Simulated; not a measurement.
# Mo2Mg2, r2SCAN: a self-consistent calculation at fixed positions

Program: an electronic-structure code (development build), plane waves with its own PAW datasets. The cell is a known structure type with other elements put in, at an estimated volume. It was generated, and needn't be a real material.

## Input

Lengths are in Å, energies in eV and positions fractional. Keys for the starting density, mixing and convergence are left out.

```yaml
crystal:
  lattice:
    - [4.631056, 0.0, 0.0]
    - [0.0, 5.600807, 0.0]
    - [0.028044, 0.0, 4.868467]
  atoms:
    - { symbol: Mo, position: [0.0, 0.182, 0.25] }
    - { symbol: Mo, position: [0.0, 0.818, 0.75] }
    - { symbol: Mg, position: [0.5, 0.68, 0.25] }
    - { symbol: Mg, position: [0.5, 0.32, 0.75] }
kpoints:
  mp_grid: { grid: [4, 3, 4], shift: [0.5, 0.5, 0.5] }
magnetization:
  spin_polarized: false
scf:
  occupations: { method: fermi_dirac }
  lower_state_search: "off"
hamiltonian:
  pseudopotentials: { kind: paw }
  xc: r2scan
basis:
  ecutwfc: 500
```

## Result

- Free energy: -13779.3864 eV per cell, -3444.8466 eV per atom (its zero depends on the PAW datasets)
- Energy extrapolated to zero smearing: -13779.2927 eV per cell
- Valence electrons: 48
- k-points at the start of the run: 16
- Spin: not polarised

Electrons near each atom are the smooth valence density's integral over a sphere (radii in Å: Mo 1.40, Mg 1.40). The spheres may overlap, only waves up to 11 Å⁻¹ are summed, and the values aren't ionic charges.

| Atom | Electrons |
|---|---|
| Mo 1 | 12.00 |
| Mo 2 | 12.00 |
| Mg 3 | 8.64 |
| Mg 4 | 8.64 |

Long-wave Fourier components of the smooth valence density, as its integral over the cell times exp(-iG·r), in electrons:

| h k l | d, Å | Re | Im |
|---|---|---|---|
| 0 1 0 | 5.601 | 2.24 | 0.00 |
| 1 0 0 | 4.631 | 4.70 | 0.00 |
| 0 1 1 | 3.674 | -2.67 | 0.00 |
| 0 1 -1 | 3.674 | 2.67 | 0.00 |
| 1 1 0 | 3.569 | 13.9 | 0.00 |
| 1 -1 0 | 3.569 | 13.9 | 0.00 |
| 1 1 1 | 2.885 | -25.6 | 0.00 |
| 1 -1 1 | 2.885 | 25.6 | 0.00 |
| 1 1 -1 | 2.872 | 25.5 | 0.00 |
| 1 -1 -1 | 2.872 | -25.5 | 0.00 |
| 0 2 0 | 2.800 | -17.7 | 0.00 |
| 0 0 2 | 2.434 | -24.5 | 0.00 |
| 0 2 1 | 2.428 | -18.7 | 0.00 |
| 0 2 -1 | 2.428 | 18.7 | 0.00 |

This state isn't known to be the ground state.
